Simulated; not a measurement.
# Cs2PdCl4, PBE: a self-consistent calculation at fixed positions

Program: an electronic-structure code (development build), plane waves with its own PAW datasets. The cell matches entry 1532216 of the Crystallography Open Database, at 1.016 times its volume per atom.

## Input

Lengths are in Å, energies in eV and positions fractional. Keys for the starting density, mixing and convergence are left out.

```yaml
crystal:
  lattice:
    - [7.454506, 0.0, 0.0]
    - [0.0, 7.454506, 0.0]
    - [0.0, 0.0, 4.703622]
  atoms:
    - { symbol: Cs, position: [0.0, 0.5, 0.5] }
    - { symbol: Cs, position: [0.5, 0.0, 0.5] }
    - { symbol: Pd, position: [0.0, 0.0, 0.0] }
    - { symbol: Cl, position: [0.221, 0.221, 0.0] }
    - { symbol: Cl, position: [0.779, 0.221, 0.0] }
    - { symbol: Cl, position: [0.779, 0.779, 0.0] }
    - { symbol: Cl, position: [0.221, 0.779, 0.0] }
kpoints:
  mp_grid: { grid: [3, 3, 4], shift: [0.0, 0.0, 0.0] }
magnetization:
  spin_polarized: false
scf:
  occupations: { method: fermi_dirac }
  lower_state_search: "off"
hamiltonian:
  pseudopotentials: { kind: paw }
  xc: pbe
basis:
  ecutwfc: 420
```

## Result

- Free energy: -22642.3609 eV per cell, -3234.6230 eV per atom (its zero depends on the PAW datasets)
- Energy extrapolated to zero smearing: -22642.3608 eV per cell
- Valence electrons: 64
- k-points at the start of the run: 9
- Spin: not polarised

Electrons near each atom are the smooth valence density's integral over a sphere (radii in Å: Cs 1.40, Pd 1.40, Cl 1.28). The spheres may overlap, only waves up to 11 Å⁻¹ are summed, and the values aren't ionic charges.

| Atom | Electrons |
|---|---|
| Cs 1 | 6.69 |
| Cs 2 | 6.69 |
| Pd 3 | 17.34 |
| Cl 4 | 6.23 |
| Cl 5 | 6.23 |
| Cl 6 | 6.23 |
| Cl 7 | 6.23 |

Long-wave Fourier components of the smooth valence density, as its integral over the cell times exp(-iG·r), in electrons:

| h k l | d, Å | Re | Im |
|---|---|---|---|
| 0 1 0 | 7.455 | 21.2 | 0.00 |
| 1 0 0 | 7.455 | 21.2 | 0.00 |
| 1 1 0 | 5.271 | 3.97 | 0.00 |
| 1 -1 0 | 5.271 | 3.97 | 0.00 |
| 0 0 1 | 4.704 | 25.3 | 0.00 |
| 0 1 1 | 3.978 | 17.2 | 0.00 |
| 0 1 -1 | 3.978 | 17.2 | 0.00 |
| 1 0 1 | 3.978 | 17.2 | 0.00 |
| 1 0 -1 | 3.978 | 17.2 | 0.00 |
| 0 2 0 | 3.727 | 4.98 | 0.00 |
| 2 0 0 | 3.727 | 4.98 | 0.00 |
| 1 1 1 | 3.510 | 21.2 | 0.00 |
| 1 1 -1 | 3.510 | 21.2 | 0.00 |
| 1 -1 1 | 3.510 | 21.2 | 0.00 |

This state isn't known to be the ground state.
